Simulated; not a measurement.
# SrNiO3, a composed functional: a self-consistent calculation at fixed positions

Program: an electronic-structure code (development build), plane waves with its own PAW datasets. The cell is a known structure type with other elements put in, at an estimated volume. It was generated, and needn't be a real material.

## Input

Lengths are in Å, energies in eV and positions fractional. Keys for the starting density, mixing and convergence are left out.

```yaml
crystal:
  lattice:
    - [3.753604, 0.0, 0.0]
    - [0.0, 3.753604, 0.0]
    - [0.0, 0.0, 3.753604]
  atoms:
    - { symbol: Sr, position: [0.0, 0.0, 0.0] }
    - { symbol: Ni, position: [0.5, 0.5, 0.5], spin: 2.0 }
    - { symbol: O, position: [0.0, 0.5, 0.5] }
    - { symbol: O, position: [0.5, 0.0, 0.5] }
    - { symbol: O, position: [0.5, 0.5, 0.0] }
kpoints:
  mp_grid: { grid: [5, 5, 5], shift: [0, 0, 0] }
magnetization:
  spin_polarized: true
scf:
  occupations: { method: fermi_dirac, width: 0.0278 }
hamiltonian:
  pseudopotentials: { kind: paw }
  xc:
    exchange: pbe
    correlation: pbe
    exx: { coeff: 0.289, omega: 0.127 }
basis:
  ecutwfc: 420
```

## Result

- Free energy: -11086.1372 eV per cell, -2217.2274 eV per atom (its zero depends on the PAW datasets)
- Energy extrapolated to zero smearing: -11086.1366 eV per cell
- Valence electrons: 46
- k-points at the start of the run: 10
- Spin: collinear
- Total spin moment of the cell: about 0.0 μB

Electrons near each atom are the smooth valence density's integral over a sphere (radii in Å: Sr 1.40, Ni 1.38, O 0.95). The spheres may overlap, only waves up to 11 Å⁻¹ are summed, and the values aren't ionic charges. The spin moments are the program's own, from other spheres that don't overlap.

| Atom | Electrons | Spin moment, μB |
|---|---|---|
| Sr 1 | 8.11 | 0.01 |
| Ni 2 | 18.97 | 1.04 |
| O 3 | 5.69 | -0.33 |
| O 4 | 5.68 | -0.39 |
| O 5 | 5.69 | -0.33 |

Long-wave Fourier components of the smooth valence density, as the integral over the cell of the density times exp(-iG·r), in electrons:

| h k l | d, Å | Re | Im |
|---|---|---|---|
| 0 0 1 | 3.754 | -13.7 | 0.00 |
| 0 1 0 | 3.754 | -13.8 | 0.00 |
| 1 0 0 | 3.754 | -13.7 | 0.00 |
| 0 1 1 | 2.654 | 12.4 | 0.00 |
| 0 1 -1 | 2.654 | 12.4 | 0.00 |
| 1 0 1 | 2.654 | 12.4 | 0.00 |
| 1 0 -1 | 2.654 | 12.4 | 0.00 |
| 1 1 0 | 2.654 | 12.4 | 0.00 |
| 1 -1 0 | 2.654 | 12.4 | 0.00 |
| 1 1 1 | 2.167 | 1.74 | 0.00 |
| 1 1 -1 | 2.167 | 1.74 | 0.00 |
| 1 -1 1 | 2.167 | 1.74 | 0.00 |
| 1 -1 -1 | 2.167 | 1.74 | 0.00 |
| 0 0 2 | 1.877 | 19.9 | 0.00 |

This state isn't known to be the ground state.
